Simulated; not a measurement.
# Ni2Si2Nb2, a composed functional: a self-consistent calculation at fixed positions

Program: an electronic-structure code (development build), plane waves with its own PAW datasets. The cell is a known structure type with other elements put in, at an estimated volume. It was generated, and needn't be a real material.

## Input

Lengths are in Å, energies in eV and positions fractional. Keys for the starting density, mixing and convergence are left out.

```yaml
crystal:
  lattice:
    - [3.510602, 0.0, 0.0]
    - [1.755301, -7.224234, 0.0]
    - [0.0, 0.0, -3.346244]
  atoms:
    - { symbol: Ni, position: [0.293, 0.414, 0.75] }
    - { symbol: Ni, position: [0.707, 0.586, 0.25] }
    - { symbol: Si, position: [0.46, 0.08, 0.75] }
    - { symbol: Si, position: [0.54, 0.92, 0.25] }
    - { symbol: Nb, position: [0.099, 0.802, 0.75] }
    - { symbol: Nb, position: [0.901, 0.198, 0.25] }
kpoints:
  mp_grid: { grid: [5, 3, 5], shift: [0.5, 0.5, 0.5] }
magnetization:
  spin_polarized: false
scf:
  occupations: { method: fermi_dirac }
  lower_state_search: "off"
hamiltonian:
  pseudopotentials: { kind: paw }
  xc: { exchange: r2scan, correlation: pbesol }
basis:
  ecutwfc: 500
```

## Result

- Free energy: -22123.0709 eV per cell, -3687.1785 eV per atom (its zero depends on the PAW datasets)
- Energy extrapolated to zero smearing: -22123.0087 eV per cell
- Valence electrons: 70
- k-points at the start of the run: 24
- Spin: not polarised

Electrons near each atom are the smooth valence density's integral over a sphere (radii in Å: Ni 1.38, Si 1.40, Nb 1.40). The spheres may overlap, only waves up to 11 Å⁻¹ are summed, and the values aren't ionic charges.

| Atom | Electrons |
|---|---|
| Ni 1 | 17.55 |
| Ni 2 | 17.55 |
| Si 3 | 4.69 |
| Si 4 | 4.69 |
| Nb 5 | 11.45 |
| Nb 6 | 11.45 |

Long-wave Fourier components of the smooth valence density, as its integral over the cell times exp(-iG·r), in electrons:

| h k l | d, Å | Re | Im |
|---|---|---|---|
| 0 1 0 | 7.224 | -16.3 | 0.00 |
| 0 2 0 | 3.612 | 2.92 | 0.00 |
| 1 0 0 | 3.411 | 1.86 | 0.00 |
| 1 1 0 | 3.411 | 1.86 | 0.00 |
| 0 1 1 | 3.036 | 2.32 | 0.00 |
| 0 1 -1 | 3.036 | -2.32 | 0.00 |
| 1 -1 0 | 2.837 | 14.2 | 0.00 |
| 1 2 0 | 2.837 | 14.2 | 0.00 |
| 0 2 1 | 2.455 | -27.1 | 0.00 |
| 0 2 -1 | 2.455 | 27.1 | 0.00 |
| 0 3 0 | 2.408 | -7.09 | 0.00 |
| 1 0 1 | 2.389 | 29.0 | 0.00 |
| 1 0 -1 | 2.389 | -29.0 | 0.00 |
| 1 1 1 | 2.389 | -29.0 | 0.00 |

This state isn't known to be the ground state.
